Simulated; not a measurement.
# Ir, r2SCAN: a self-consistent calculation at fixed positions

Program: an electronic-structure code (development build), plane waves with its own PAW datasets. The system is an isolated atom, molecule or cluster in a periodic box.

## Input

Lengths are in Å, energies in eV and positions fractional. Keys for the starting density, mixing and convergence are left out.

```yaml
crystal:
  lattice:
    - [9.322077, 0.0, 0.0]
    - [0.0, 9.322077, 0.0]
    - [0.0, 0.0, 9.322077]
  atoms:
    - { symbol: Ir, position: [0.5, 0.5, 0.5], spin: 3.0 }
kpoints:
  mp_grid: { grid: [1, 1, 1], shift: [0.0, 0.0, 0.0] }
magnetization:
  spin_polarized: true
scf:
  occupations: { method: fermi_dirac }
hamiltonian:
  pseudopotentials: { kind: paw }
  xc: r2scan
basis:
  ecutwfc: 500
```

## Result

- Free energy: -11941.6056 eV per cell, -11941.6056 eV per atom (its zero depends on the PAW datasets)
- Energy extrapolated to zero smearing: -11941.5994 eV per cell
- Valence electrons: 17
- k-points at the start of the run: 1 (the crystal's symmetry wasn't imposed)
- Spin: collinear
- Total spin moment of the cell: about 3.0 μB

Electrons near each atom are the smooth valence density's integral over a sphere (radii in Å: Ir 1.40). The spheres may overlap, only waves up to 11 Å⁻¹ are summed, and the values aren't ionic charges. The spin moments are the program's own, from other spheres that don't overlap.

| Atom | Electrons | Spin moment, μB |
|---|---|---|
| Ir 1 | 15.26 | 3.00 |

Long-wave Fourier components of the smooth valence density, as its integral over the cell times exp(-iG·r), in electrons:

| h k l | d, Å | Re | Im |
|---|---|---|---|
| 0 0 1 | 9.322 | -15.9 | 0.00 |
| 0 1 0 | 9.322 | -15.9 | 0.00 |
| 1 0 0 | 9.322 | -15.9 | 0.00 |
| 0 1 1 | 6.592 | 15.1 | 0.00 |
| 0 1 -1 | 6.592 | 14.9 | 0.00 |
| 1 0 1 | 6.592 | 15.1 | 0.00 |
| 1 0 -1 | 6.592 | 14.9 | 0.00 |
| 1 1 0 | 6.592 | 15.1 | 0.00 |
| 1 -1 0 | 6.592 | 14.9 | 0.00 |
| 1 1 1 | 5.382 | -14.3 | 0.00 |
| 1 1 -1 | 5.382 | -14.0 | 0.00 |
| 1 -1 1 | 5.382 | -14.0 | 0.00 |
| 1 -1 -1 | 5.382 | -14.0 | 0.00 |
| 0 0 2 | 4.661 | 13.3 | 0.00 |

This state isn't known to be the ground state.
